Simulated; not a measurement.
# SrAs4Rh6, PBE: a self-consistent calculation at fixed positions

Program: an electronic-structure code (development build), plane waves with its own PAW datasets. The cell is strained, with displaced atoms. It was generated, and needn't be a real material.

## Input

Lengths are in Å, energies in eV and positions fractional. Keys for the starting density, mixing and convergence are left out.

```yaml
crystal:
  lattice:
    - [7.40993, 0.054025, 0.063542]
    - [-3.658178, 6.349397, -0.00349]
    - [0.033673, 0.017306, 4.049092]
  atoms:
    - { symbol: Sr, position: [0.999546, 0.994407, 0.014858] }
    - { symbol: As, position: [0.807259, 0.188608, 0.504453] }
    - { symbol: As, position: [0.380556, 0.190119, 0.506476] }
    - { symbol: As, position: [0.812284, 0.619031, 0.50923] }
    - { symbol: Rh, position: [0.531934, 0.46497, 0.004247] }
    - { symbol: Rh, position: [0.937622, 0.46526, 0.998666] }
    - { symbol: Rh, position: [0.541, 0.072507, 0.992987] }
    - { symbol: As, position: [0.332808, 0.664395, 0.005673] }
    - { symbol: Rh, position: [0.211724, 0.806717, 0.489416] }
    - { symbol: Rh, position: [0.599695, 0.79228, 0.49201] }
    - { symbol: Rh, position: [0.197781, 0.412542, 0.514563] }
kpoints:
  mp_grid: { grid: [3, 3, 5], shift: [0.5, 0.0, 0.0] }
magnetization:
  spin_polarized: false
scf:
  occupations: { method: fermi_dirac }
  lower_state_search: "off"
hamiltonian:
  pseudopotentials: { kind: paw }
  xc: pbe
basis:
  ecutwfc: 420
```

## Result

- Free energy: -61392.3773 eV per cell, -5581.1252 eV per atom (its zero depends on the PAW datasets)
- Energy extrapolated to zero smearing: -61392.2784 eV per cell
- Valence electrons: 172
- k-points at the start of the run: 23
- Spin: not polarised

Electrons near each atom are the smooth valence density's integral over a sphere (radii in Å: Sr 1.40, As 1.40, Rh 1.40). The spheres may overlap, only waves up to 11 Å⁻¹ are summed, and the values aren't ionic charges.

| Atom | Electrons |
|---|---|
| Sr 1 | 8.12 |
| As 2 | 14.18 |
| As 3 | 14.18 |
| As 4 | 14.16 |
| Rh 5 | 16.16 |
| Rh 6 | 16.18 |
| Rh 7 | 16.17 |
| As 8 | 14.36 |
| Rh 9 | 16.30 |
| Rh 10 | 16.28 |
| Rh 11 | 16.29 |

Long-wave Fourier components of the smooth valence density, as its integral over the cell times exp(-iG·r), in electrons:

| h k l | d, Å | Re | Im |
|---|---|---|---|
| 1 0 0 | 6.447 | -17.9 | -3.32 |
| 0 1 0 | 6.376 | -18.4 | 3.68 |
| 1 -1 0 | 6.366 | -18.7 | 4.13 |
| 0 0 1 | 4.048 | -17.3 | 0.49 |
| 1 1 0 | 3.710 | -6.24 | 0.80 |
| 2 -1 0 | 3.704 | -7.47 | 1.80 |
| 1 -2 0 | 3.664 | -5.86 | -4.01 |
| 1 0 1 | 3.458 | -9.70 | 3.77 |
| 1 -1 1 | 3.432 | -9.13 | -3.38 |
| 0 1 1 | 3.431 | -7.38 | -5.62 |
| 0 1 -1 | 3.405 | -12.7 | -3.25 |
| 1 -1 -1 | 3.401 | -9.40 | -2.58 |
| 1 0 -1 | 3.400 | -8.85 | 3.18 |
| 2 0 0 | 3.223 | -2.07 | 8.73 |

This state isn't known to be the ground state.
